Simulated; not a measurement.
# Ir2B2Ba, PBE: a self-consistent calculation at fixed positions

Program: an electronic-structure code (development build), plane waves with its own PAW datasets. The cell is strained, with displaced atoms. It was generated, and needn't be a real material.

## Input

Lengths are in Å, energies in eV and positions fractional. Keys for the starting density, mixing and convergence are left out.

```yaml
crystal:
  lattice:
    - [-0.003479, 3.867622, 0.002078]
    - [3.868097, -0.003479, -0.003589]
    - [1.93751, 1.92906, -5.628792]
  atoms:
    - { symbol: Ir, position: [0.756718, 0.240908, 0.498028] }
    - { symbol: Ir, position: [0.247796, 0.741125, 0.507628] }
    - { symbol: B, position: [0.398249, 0.382573, 0.230938] }
    - { symbol: B, position: [0.627316, 0.616596, 0.750811] }
    - { symbol: Ba, position: [0.009767, 0.997886, 0.004664] }
kpoints:
  mp_grid: { grid: [5, 5, 3], shift: [0.5, 0.5, 0.0] }
magnetization:
  spin_polarized: false
scf:
  occupations: { method: fermi_dirac }
  lower_state_search: "off"
hamiltonian:
  pseudopotentials: { kind: paw }
  xc: pbe
basis:
  ecutwfc: 420
```

## Result

- Free energy: -30131.3357 eV per cell, -6026.2671 eV per atom (its zero depends on the PAW datasets)
- Energy extrapolated to zero smearing: -30131.2865 eV per cell
- Valence electrons: 50
- k-points at the start of the run: 38
- Spin: not polarised

Electrons near each atom are the smooth valence density's integral over a sphere (radii in Å: Ir 1.40, B 1.15, Ba 1.40). The spheres may overlap, only waves up to 11 Å⁻¹ are summed, and the values aren't ionic charges.

| Atom | Electrons |
|---|---|
| Ir 1 | 15.94 |
| Ir 2 | 15.94 |
| B 3 | 2.44 |
| B 4 | 2.53 |
| Ba 5 | 7.49 |

Long-wave Fourier components of the smooth valence density, as its integral over the cell times exp(-iG·r), in electrons:

| h k l | d, Å | Re | Im |
|---|---|---|---|
| 0 0 1 | 5.628 | -21.5 | 0.32 |
| 0 1 1 | 3.660 | 1.51 | -0.25 |
| 1 0 0 | 3.659 | 2.77 | -0.09 |
| 1 0 1 | 3.656 | 2.31 | -0.37 |
| 0 1 0 | 3.656 | 2.15 | 0.05 |
| 0 0 2 | 2.814 | 19.0 | -1.12 |
| 1 -1 0 | 2.737 | -12.8 | 0.87 |
| 1 1 1 | 2.732 | -12.9 | -0.71 |
| 0 1 2 | 2.696 | 5.15 | 0.06 |
| 1 0 -1 | 2.695 | 2.94 | -0.27 |
| 1 0 2 | 2.692 | 3.50 | -0.25 |
| 0 1 -1 | 2.691 | 4.51 | 0.08 |
| 1 -1 -1 | 2.464 | 18.0 | -0.96 |
| 1 -1 1 | 2.460 | 17.9 | -1.61 |

This state isn't known to be the ground state.
